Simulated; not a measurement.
# Ag2Co4Ga2S8, r2SCAN: a self-consistent calculation at fixed positions

Program: an electronic-structure code (development build), plane waves with its own PAW datasets. The cell is a known structure type with other elements put in, at an estimated volume. It was generated, and needn't be a real material.

## Input

Lengths are in Å, energies in eV and positions fractional. Keys for the starting density, mixing and convergence are left out.

```yaml
crystal:
  lattice:
    - [7.633904, 0.0, 0.0]
    - [0.0, 6.50835, 0.0]
    - [0.0, 0.0, 6.191345]
  atoms:
    - { symbol: Ag, position: [0.0, 0.33896, 0.50805] }
    - { symbol: Ag, position: [0.5, 0.66104, 0.00805] }
    - { symbol: Co, position: [0.25226, 0.82638, 0.51089] }
    - { symbol: Co, position: [0.24774, 0.17362, 0.01089] }
    - { symbol: Co, position: [0.74774, 0.82638, 0.51089] }
    - { symbol: Co, position: [0.75226, 0.17362, 0.01089] }
    - { symbol: Ga, position: [0.5, 0.32571, 0.50781] }
    - { symbol: Ga, position: [0.0, 0.67429, 0.00781] }
    - { symbol: S, position: [0.26431, 0.1725, 0.3949] }
    - { symbol: S, position: [0.23569, 0.8275, 0.8949] }
    - { symbol: S, position: [0.73569, 0.1725, 0.3949] }
    - { symbol: S, position: [0.76431, 0.8275, 0.8949] }
    - { symbol: S, position: [0.0, 0.6778, 0.3619] }
    - { symbol: S, position: [0.5, 0.3222, 0.8619] }
    - { symbol: S, position: [0.5, 0.6394, 0.3949] }
    - { symbol: S, position: [0.0, 0.3606, 0.8949] }
kpoints:
  mp_grid: { grid: [3, 3, 3], shift: [0.0, 0.0, 0.5] }
magnetization:
  spin_polarized: false
scf:
  occupations: { method: cold, width: 0.2234 }
  lower_state_search: "off"
hamiltonian:
  pseudopotentials: { kind: paw }
  xc: r2scan
total_charge: 2
basis:
  ecutwfc: 500
```

## Result

- Free energy: -50578.2574 eV per cell, -3161.1411 eV per atom (its zero depends on the PAW datasets)
- Energy extrapolated to zero smearing: -50578.2313 eV per cell
- Valence electrons: 178
- k-points at the start of the run: 8
- Spin: not polarised

Electrons near each atom are the smooth valence density's integral over a sphere (radii in Å: Ag 1.40, Co 1.39, Ga 1.40, S 1.32). The spheres may overlap, only waves up to 11 Å⁻¹ are summed, and the values aren't ionic charges.

| Atom | Electrons |
|---|---|
| Ag 1 | 18.26 |
| Ag 2 | 18.26 |
| Co 3 | 16.34 |
| Co 4 | 16.34 |
| Co 5 | 16.34 |
| Co 6 | 16.34 |
| Ga 7 | 12.77 |
| Ga 8 | 12.77 |
| S 9 | 5.42 |
| S 10 | 5.42 |
| S 11 | 5.42 |
| S 12 | 5.42 |
| S 13 | 5.41 |
| S 14 | 5.41 |
| S 15 | 5.44 |
| S 16 | 5.44 |

Long-wave Fourier components of the smooth valence density, as its integral over the cell times exp(-iG·r), in electrons:

| h k l | d, Å | Re | Im |
|---|---|---|---|
| 0 1 0 | 6.508 | -1.37 | 0.00 |
| 1 1 0 | 4.953 | 0.00 | -5.91 |
| 1 -1 0 | 4.953 | 0.00 | 5.91 |
| 1 0 1 | 4.809 | -6.74 | 0.16 |
| 1 0 -1 | 4.809 | -6.74 | -0.16 |
| 0 1 1 | 4.486 | -0.71 | -4.50 |
| 0 1 -1 | 4.486 | 0.71 | -4.50 |
| 1 1 1 | 3.868 | 5.45 | -0.36 |
| 1 1 -1 | 3.868 | 5.45 | 0.36 |
| 1 -1 1 | 3.868 | 5.45 | -0.36 |
| 1 -1 -1 | 3.868 | 5.45 | 0.36 |
| 2 0 0 | 3.817 | -5.84 | 0.00 |
| 2 1 0 | 3.292 | -58.9 | 0.00 |
| 2 -1 0 | 3.292 | -58.9 | 0.00 |

This state isn't known to be the ground state.
